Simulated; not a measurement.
# NaSe2Cr, PBE with spin-orbit coupling: a self-consistent calculation at fixed positions

Program: an electronic-structure code (development build), plane waves with its own PAW datasets. The cell is a known structure type with other elements put in, then strained and with its atoms displaced. It was generated, and needn't be a real material.

## Input

Lengths are in Å, energies in eV and positions fractional. Keys for the starting density, mixing and convergence are left out.

```yaml
crystal:
  lattice:
    - [3.723878, 0.02557, -0.039548]
    - [-1.839795, 3.216464, -0.000543]
    - [-1.92726, 1.020504, 6.847535]
  atoms:
    - { symbol: Na, position: [0.489512, 0.531599, 0.485745] }
    - { symbol: Se, position: [0.274298, 0.732274, 0.789993] }
    - { symbol: Se, position: [0.701859, 0.232853, 0.21582] }
    - { symbol: Cr, position: [0.977711, 0.032474, 0.998533], spin: 3, spin_axis: [-0.26818, 0.142, 0.95284] }
kpoints:
  mp_grid: { grid: [6, 6, 3], shift: [0.0, 0.0, 0.0] }
magnetization:
  noncollinear: true
  spin_orbit: true
scf:
  occupations: { method: fermi_dirac }
hamiltonian:
  pseudopotentials: { kind: paw_fr }
  xc: pbe
basis:
  ecutwfc: 420
```

## Result

- Free energy: -15805.7495 eV per cell, -3951.4374 eV per atom (its zero depends on the PAW datasets)
- Energy extrapolated to zero smearing: -15805.7449 eV per cell
- Valence electrons: 55
- k-points at the start of the run: 108
- Spin: spinor wavefunctions
- Total spin moment of the cell: about (0.1, -0.1, 3.0) μB

Electrons near each atom are the smooth valence density's integral over a sphere (radii in Å: Na 1.40, Se 1.40, Cr 1.40). The spheres may overlap, only waves up to 11 Å⁻¹ are summed, and the values aren't ionic charges. The spin moments are the program's own, under a smooth weight round each atom that overlaps its neighbours', so an atom can show some of a neighbour's spin and they needn't add up to the total.

| Atom | Electrons | Spin moment (x, y, z), μB |
|---|---|---|
| Na 1 | 8.33 | 0.00, 0.00, 0.00 |
| Se 2 | 15.12 | 0.00, 0.00, -0.04 |
| Se 3 | 15.14 | 0.00, 0.00, -0.03 |
| Cr 4 | 13.16 | 0.08, -0.11, 2.73 |

Long-wave Fourier components of the smooth valence density, as the integral over the cell of the density times exp(-iG·r), in electrons:

| h k l | d, Å | Re | Im |
|---|---|---|---|
| 0 0 1 | 6.833 | 11.3 | -0.75 |
| 0 0 2 | 3.417 | -4.17 | 2.21 |
| 0 1 0 | 3.196 | 2.80 | -0.62 |
| 1 0 0 | 3.192 | -2.29 | 0.53 |
| 1 -1 -1 | 3.174 | 2.36 | 1.98 |
| 1 0 -1 | 3.115 | -6.07 | -1.00 |
| 0 1 1 | 3.069 | -5.52 | -4.56 |
| 1 -1 0 | 3.050 | -6.15 | 5.72 |
| 0 1 -1 | 2.747 | 34.5 | -1.16 |
| 1 -1 -2 | 2.733 | 34.5 | 3.41 |
| 1 0 1 | 2.711 | 33.0 | 3.32 |
| 1 0 -2 | 2.575 | -2.41 | 1.21 |
| 0 1 2 | 2.522 | -6.63 | -2.05 |
| 1 -1 1 | 2.511 | -6.58 | 1.21 |

This state isn't known to be the ground state.
